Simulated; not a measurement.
# F2P2S6, a composed functional: a self-consistent calculation at fixed positions

Program: an electronic-structure code (development build), plane waves with its own PAW datasets. The cell is a known structure type with other elements put in, at an estimated volume, with no exact symmetry. It was generated, and needn't be a real material.

## Input

Lengths are in Å, energies in eV and positions fractional. Keys for the starting density, mixing and convergence are left out.

```yaml
crystal:
  lattice:
    - [5.27425055, 3.44403256, -0.01372056]
    - [5.20176735, -3.32904912, 0.0141084]
    - [3.57719771, 0.06034383, -5.05850545]
  atoms:
    - { symbol: F, position: [0.237872, 0.76343, 0.002041] }
    - { symbol: F, position: [0.753238, 0.253522, 0.99878] }
    - { symbol: P, position: [0.154616, 0.161471, 0.415262] }
    - { symbol: P, position: [0.846172, 0.851338, 0.574121] }
    - { symbol: S, position: [0.783592, 0.227758, 0.488048] }
    - { symbol: S, position: [0.223135, 0.765108, 0.503388] }
    - { symbol: S, position: [0.205835, 0.191636, 0.672652] }
    - { symbol: S, position: [0.80594, 0.793417, 0.331605] }
    - { symbol: S, position: [0.322092, 0.321125, 0.060514] }
    - { symbol: S, position: [0.676502, 0.682189, 0.942435] }
kpoints:
  mp_grid: { grid: [4, 4, 4], shift: [0.0, 0.0, 0.5] }
magnetization:
  spin_polarized: false
scf:
  occupations: { method: fermi_dirac }
  lower_state_search: "off"
hamiltonian:
  pseudopotentials: { kind: paw }
  xc: { exchange: r2scan, correlation: pbesol }
basis:
  ecutwfc: 500
```

## Result

- Free energy: -8589.7370 eV per cell, -858.9737 eV per atom (its zero depends on the PAW datasets)
- Energy extrapolated to zero smearing: -8589.6055 eV per cell
- Valence electrons: 60
- k-points at the start of the run: 32
- Spin: not polarised

Electrons near each atom are the smooth valence density's integral over a sphere (radii in Å: F 0.96, P 1.39, S 1.32). The spheres may overlap, only waves up to 11 Å⁻¹ are summed, and the values aren't ionic charges.

| Atom | Electrons |
|---|---|
| F 1 | 6.58 |
| F 2 | 6.58 |
| P 3 | 6.21 |
| P 4 | 6.25 |
| S 5 | 5.65 |
| S 6 | 5.53 |
| S 7 | 5.47 |
| S 8 | 5.53 |
| S 9 | 5.48 |
| S 10 | 5.36 |

Long-wave Fourier components of the smooth valence density, as its integral over the cell times exp(-iG·r), in electrons:

| h k l | d, Å | Re | Im |
|---|---|---|---|
| 1 0 0 | 5.343 | 5.13 | -0.16 |
| 0 1 0 | 5.276 | 4.41 | 0.01 |
| 0 0 1 | 5.059 | 2.30 | -0.51 |
| 1 1 1 | 4.976 | 8.79 | -0.56 |
| 1 0 1 | 4.615 | -6.63 | -0.42 |
| 0 1 1 | 4.527 | -6.58 | 0.19 |
| 1 1 0 | 4.277 | 6.95 | -0.22 |
| 1 -1 0 | 3.386 | -1.03 | -0.93 |
| 0 1 -1 | 3.143 | -6.16 | -0.31 |
| 1 0 -1 | 3.142 | -6.78 | 0.18 |
| 2 1 1 | 3.130 | 6.88 | -0.05 |
| 1 1 2 | 3.097 | 18.3 | 0.02 |
| 1 2 1 | 3.076 | 7.10 | -0.34 |
| 2 0 1 | 2.830 | -3.66 | -0.97 |

This state isn't known to be the ground state.
